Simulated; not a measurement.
# CrFe, PBE: a self-consistent calculation at fixed positions

Program: an electronic-structure code (development build), plane waves with its own PAW datasets. The cell is a known structure type with other elements put in, at an estimated volume. It was generated, and needn't be a real material.

## Input

Lengths are in Å, energies in eV and positions fractional. Keys for the starting density, mixing and convergence are left out.

```yaml
crystal:
  lattice:
    - [2.784719, 0.0, 0.0]
    - [0.0, 2.784719, 0.0]
    - [0.0, 0.0, 2.784719]
  atoms:
    - { symbol: Cr, position: [0.0, 0.0, 0.0], spin: 2.7, spin_axis: [0.0, 0.0, 1.0] }
    - { symbol: Fe, position: [0.5, 0.5, 0.5], spin: 3.6, spin_axis: [1.0, 0.0, 0.0] }
kpoints:
  mp_grid: { grid: [6, 6, 6], shift: [0.0, 0.0, 0.0] }
magnetization:
  noncollinear: true
  spin_orbit: false
scf:
  occupations: { method: fermi_dirac, width: 0.0974 }
hamiltonian:
  pseudopotentials: { kind: paw }
  xc: pbe
basis:
  ecutwfc: 420
```

## Result

The moments were held by a constraint that the input above leaves out: spin_locking {"lock_directions": true}.

- Free energy: -7857.8549 eV per cell, -3928.9274 eV per atom (its zero depends on the PAW datasets)
- Energy extrapolated to zero smearing: -7857.8036 eV per cell
- Valence electrons: 30
- k-points at the start of the run: 20
- Spin: spinor wavefunctions
- Total spin moment of the cell: about (1.5, 0.0, 0.0) μB

Electrons near each atom are the smooth valence density's integral over a sphere (radii in Å: Cr 1.40, Fe 1.40). The spheres may overlap, only waves up to 11 Å⁻¹ are summed, and the values aren't ionic charges. The spin moments are the program's own, under a smooth weight round each atom that overlaps its neighbours', so an atom can show some of a neighbour's spin and they needn't add up to the total.

| Atom | Electrons | Spin moment (x, y, z), μB |
|---|---|---|
| Cr 1 | 14.05 | 0.04, 0.00, 0.00 |
| Fe 2 | 16.37 | 1.44, 0.00, 0.00 |

Long-wave Fourier components of the smooth valence density, as the integral over the cell of the density times exp(-iG·r), in electrons:

| h k l | d, Å | Re | Im |
|---|---|---|---|
| 0 0 1 | 2.785 | -2.03 | 0.00 |
| 0 1 0 | 2.785 | -2.03 | 0.00 |
| 1 0 0 | 2.785 | -2.03 | 0.00 |
| 0 1 1 | 1.969 | 14.6 | 0.00 |
| 0 1 -1 | 1.969 | 14.6 | 0.00 |
| 1 0 1 | 1.969 | 14.6 | 0.00 |
| 1 0 -1 | 1.969 | 14.6 | 0.00 |
| 1 1 0 | 1.969 | 14.6 | 0.00 |
| 1 -1 0 | 1.969 | 14.6 | 0.00 |
| 1 1 1 | 1.608 | -1.54 | 0.00 |
| 1 1 -1 | 1.608 | -1.54 | 0.00 |
| 1 -1 1 | 1.608 | -1.54 | 0.00 |
| 1 -1 -1 | 1.608 | -1.54 | 0.00 |
| 0 0 2 | 1.392 | 9.10 | 0.00 |
